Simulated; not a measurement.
# I7Pb4F, PBE: a self-consistent calculation at fixed positions

Program: an electronic-structure code (development build), plane waves with its own PAW datasets. The system is an isolated atom, molecule or cluster in a periodic box.

## Input

Lengths are in Å, energies in eV and positions fractional. Keys for the starting density, mixing and convergence are left out.

```yaml
crystal:
  lattice:
    - [15.115236, 0.0, 0.0]
    - [0.0, 17.625035, 0.0]
    - [0.0, 0.0, 18.820005]
  atoms:
    - { symbol: I, position: [0.49363863, 0.492484465, 0.487653953] }
    - { symbol: Pb, position: [0.656149994, 0.540509359, 0.381059995] }
    - { symbol: Pb, position: [0.505830345, 0.350738435, 0.610197625] }
    - { symbol: I, position: [0.505358477, 0.468896142, 0.274065834] }
    - { symbol: Pb, position: [0.51406383, 0.335138133, 0.386620741] }
    - { symbol: Pb, position: [0.648246081, 0.554790118, 0.599195461] }
    - { symbol: I, position: [0.642749449, 0.685748418, 0.483205064] }
    - { symbol: I, position: [0.342619636, 0.29264739, 0.500035473] }
    - { symbol: I, position: [0.486530268, 0.509587866, 0.710227161] }
    - { symbol: F, position: [0.658760174, 0.410545695, 0.609002743] }
    - { symbol: I, position: [0.341239826, 0.305369737, 0.725934166] }
    - { symbol: I, position: [0.633657726, 0.70735261, 0.697957045] }
kpoints:
  mp_grid: { grid: [1, 1, 1], shift: [0.0, 0.0, 0.0] }
magnetization:
  spin_polarized: false
scf:
  occupations: { method: fermi_dirac }
  lower_state_search: "off"
hamiltonian:
  pseudopotentials: { kind: paw }
  xc: pbe
basis:
  ecutwfc: 420
```

## Result

- Free energy: -101025.9974 eV per cell, -8418.8331 eV per atom (its zero depends on the PAW datasets)
- Energy extrapolated to zero smearing: -101025.8774 eV per cell
- Valence electrons: 182
- k-points at the start of the run: 1
- Spin: not polarised

Electrons near each atom are the smooth valence density's integral over a sphere (radii in Å: I 1.40, Pb 1.40, F 0.96). The spheres may overlap, only waves up to 11 Å⁻¹ are summed, and the values aren't ionic charges.

| Atom | Electrons |
|---|---|
| I 1 | 15.03 |
| Pb 2 | 11.77 |
| Pb 3 | 11.72 |
| I 4 | 15.03 |
| Pb 5 | 11.75 |
| Pb 6 | 11.76 |
| I 7 | 15.03 |
| I 8 | 15.00 |
| I 9 | 15.00 |
| F 10 | 6.61 |
| I 11 | 14.99 |
| I 12 | 15.01 |

Long-wave Fourier components of the smooth valence density, as its integral over the cell times exp(-iG·r), in electrons:

| h k l | d, Å | Re | Im |
|---|---|---|---|
| 0 0 1 | 18.820 | -112 | 32.6 |
| 0 1 0 | 17.625 | -118 | -21.6 |
| 1 0 0 | 15.115 | -136 | 25.2 |
| 0 1 1 | 12.864 | 70.3 | 1.86 |
| 0 1 -1 | 12.864 | 72.0 | 23.5 |
| 1 0 1 | 11.785 | 84.6 | -40.7 |
| 1 0 -1 | 11.785 | 78.3 | -3.70 |
| 1 1 0 | 11.474 | 41.6 | -5.39 |
| 1 -1 0 | 11.474 | 144 | -43.8 |
| 1 1 1 | 9.797 | -20.5 | -6.93 |
| 1 1 -1 | 9.797 | -24.8 | 23.1 |
| 1 -1 1 | 9.797 | -92.3 | 60.4 |
| 1 -1 -1 | 9.797 | -79.1 | 6.05 |
| 0 0 2 | 9.410 | 0.67 | -17.9 |

This state isn't known to be the ground state.
